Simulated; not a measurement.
# F12Ta2Ag, r2SCAN: a self-consistent calculation at fixed positions

Program: an electronic-structure code (development build), plane waves with its own PAW datasets. The cell is a slab in vacuum. It was generated, and needn't be a real material.

## Input

Lengths are in Å, energies in eV and positions fractional. Keys for the starting density, mixing and convergence are left out.

```yaml
crystal:
  lattice:
    - [5.302591, 0.0, 0.0]
    - [-2.329498, -8.524692, 0.0]
    - [0.0, 0.0, 21.20188865]
  atoms:
    - { symbol: F, position: [0.952463, 0.150332, 0.51199865] }
    - { symbol: F, position: [0.319014, 0.86614, 0.40939507] }
    - { symbol: F, position: [0.704585, 0.262052, 0.59909232] }
    - { symbol: F, position: [0.011377, 0.827308, 0.54576479] }
    - { symbol: F, position: [0.001059, 0.468823, 0.52412392] }
    - { symbol: F, position: [0.277634, 0.567063, 0.40090768] }
    - { symbol: F, position: [0.494687, 0.392193, 0.50671977] }
    - { symbol: F, position: [0.775518, 0.627686, 0.4173383] }
    - { symbol: F, position: [0.483418, 0.110755, 0.49871277] }
    - { symbol: F, position: [0.805515, 0.919836, 0.41991457] }
    - { symbol: Ta, position: [0.758629, 0.290506, 0.51000662] }
    - { symbol: Ta, position: [0.541837, 0.741756, 0.41498916] }
    - { symbol: F, position: [0.799206, 0.287073, 0.42657087] }
    - { symbol: F, position: [0.482696, 0.747978, 0.49974644] }
    - { symbol: Ag, position: [0.145145, 0.024818, 0.45961734] }
kpoints:
  mp_grid: { grid: [4, 2, 1], shift: [0.0, 0.5, 0.0] }
magnetization:
  spin_polarized: false
scf:
  occupations: { method: fermi_dirac }
  lower_state_search: "off"
hamiltonian:
  pseudopotentials: { kind: paw }
  xc: r2scan
efield:
  axis: 3
  dipole_correction: true
basis:
  ecutwfc: 500
```

## Result

- Free energy: -37213.2244 eV per cell, -2480.8816 eV per atom (its zero depends on the PAW datasets)
- Energy extrapolated to zero smearing: -37213.0909 eV per cell
- Valence electrons: 129
- k-points at the start of the run: 4
- Spin: not polarised

Electrons near each atom are the smooth valence density's integral over a sphere (radii in Å: F 0.96, Ta 1.40, Ag 1.40). The spheres may overlap, only waves up to 11 Å⁻¹ are summed, and the values aren't ionic charges.

| Atom | Electrons |
|---|---|
| F 1 | 6.89 |
| F 2 | 6.86 |
| F 3 | 6.74 |
| F 4 | 6.49 |
| F 5 | 6.82 |
| F 6 | 6.79 |
| F 7 | 6.80 |
| F 8 | 6.81 |
| F 9 | 6.88 |
| F 10 | 6.89 |
| Ta 11 | 13.18 |
| Ta 12 | 12.91 |
| F 13 | 6.86 |
| F 14 | 6.71 |
| Ag 15 | 18.29 |

Long-wave Fourier components of the smooth valence density, as its integral over the cell times exp(-iG·r), in electrons:

| h k l | d, Å | Re | Im |
|---|---|---|---|
| 0 0 1 | 21.202 | -119 | -20.0 |
| 0 0 2 | 10.601 | 92.0 | 33.7 |
| 0 1 0 | 8.525 | 11.7 | -2.69 |
| 0 1 1 | 7.909 | 2.20 | 1.44 |
| 0 1 -1 | 7.909 | -25.6 | 7.78 |
| 0 0 3 | 7.067 | -56.9 | -37.2 |
| 0 1 2 | 6.643 | -11.0 | -3.08 |
| 0 1 -2 | 6.643 | 33.9 | -16.2 |
| 0 1 3 | 5.441 | 12.3 | 5.82 |
| 0 1 -3 | 5.441 | -33.1 | 26.2 |
| 0 0 4 | 5.301 | 24.0 | 30.1 |
| 1 0 0 | 5.115 | 0.70 | 11.7 |
| 1 -1 0 | 5.007 | -8.00 | -3.11 |
| 1 0 1 | 4.972 | -5.88 | -6.63 |

This state isn't known to be the ground state.
